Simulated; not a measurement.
# HgSnCu2S4, a composed functional +U: a self-consistent calculation at fixed positions

Program: an electronic-structure code (development build), plane waves with its own PAW datasets. The cell is strained, with displaced atoms. It was generated, and needn't be a real material.

## Input

Lengths are in Å, energies in eV and positions fractional. Keys for the starting density, mixing and convergence are left out.

```yaml
crystal:
  lattice:
    - [-0.068695, 5.541237, 0.007724]
    - [5.556286, -0.068695, 0.075346]
    - [2.670472, 2.728754, -5.257253]
  atoms:
    - { symbol: Hg, position: [0.013397, 0.038204, 0.998619] }
    - { symbol: Sn, position: [0.519097, 0.558675, 0.944676] }
    - { symbol: Cu, position: [0.259723, 0.75447, 0.488477] }
    - { symbol: Cu, position: [0.749922, 0.292233, 0.455023] }
    - { symbol: S, position: [0.572154, 0.597303, 0.297034] }
    - { symbol: S, position: [0.400422, 0.873718, 0.719926] }
    - { symbol: S, position: [0.17932, 0.158853, 0.284149] }
    - { symbol: S, position: [0.913843, 0.41285, 0.647578] }
kpoints:
  mp_grid: { grid: [4, 4, 4], shift: [0.5, 0.5, 0.0] }
magnetization:
  spin_polarized: false
scf:
  occupations: { method: fermi_dirac }
  lower_state_search: "off"
hamiltonian:
  pseudopotentials: { kind: paw }
  xc:
    exchange: { pbe: { weight: 1.0, kappa: 0.574, mu: 0.1112 } }
    correlation: { pbe: { weight: 1.0, beta: 0.0844 } }
  hubbard:
    projectors: all-electron-ortho-atomic
    sites: [{ species: Cu, l: d, u_eff: 6.87 }]
basis:
  ecutwfc: 420
```

## Result

- Free energy: -36191.3755 eV per cell, -4523.9219 eV per atom (its zero depends on the PAW datasets)
- Energy extrapolated to zero smearing: -36191.3744 eV per cell
- Valence electrons: 96
- k-points at the start of the run: 32
- Spin: not polarised

Electrons near each atom are the smooth valence density's integral over a sphere (radii in Å: Hg 1.40, Sn 1.40, Cu 1.40, S 1.32). The spheres may overlap, only waves up to 11 Å⁻¹ are summed, and the values aren't ionic charges.

| Atom | Electrons |
|---|---|
| Hg 1 | 18.47 |
| Sn 2 | 12.55 |
| Cu 3 | 19.14 |
| Cu 4 | 19.04 |
| S 5 | 5.54 |
| S 6 | 5.62 |
| S 7 | 5.35 |
| S 8 | 5.41 |

Eigenvalues of the Hubbard occupation matrices (for one spin):

- Cu 3 3d: 0.97 0.98 0.99 0.99 0.99
- Cu 4 3d: 0.97 0.98 0.99 0.99 0.99

Long-wave Fourier components of the smooth valence density, as its integral over the cell times exp(-iG·r), in electrons:

| h k l | d, Å | Re | Im |
|---|---|---|---|
| 0 0 1 | 5.297 | -12.2 | -2.83 |
| 0 1 0 | 4.975 | -0.11 | 0.30 |
| 1 0 0 | 4.916 | 2.62 | -2.37 |
| 1 0 1 | 4.903 | 8.15 | -2.16 |
| 0 1 1 | 4.864 | 5.34 | -1.57 |
| 1 -1 0 | 3.972 | -7.49 | 1.78 |
| 1 1 1 | 3.874 | -7.38 | -3.47 |
| 1 -1 1 | 3.204 | 48.2 | 4.49 |
| 1 1 0 | 3.160 | 47.1 | -23.5 |
| 1 -1 -1 | 3.152 | 52.2 | 9.50 |
| 1 1 2 | 3.096 | 49.2 | 11.9 |
| 0 1 -1 | 3.018 | 15.0 | -0.05 |
| 1 0 -1 | 2.982 | 3.36 | 1.69 |
| 1 0 2 | 2.974 | 2.36 | -7.35 |

This state isn't known to be the ground state.
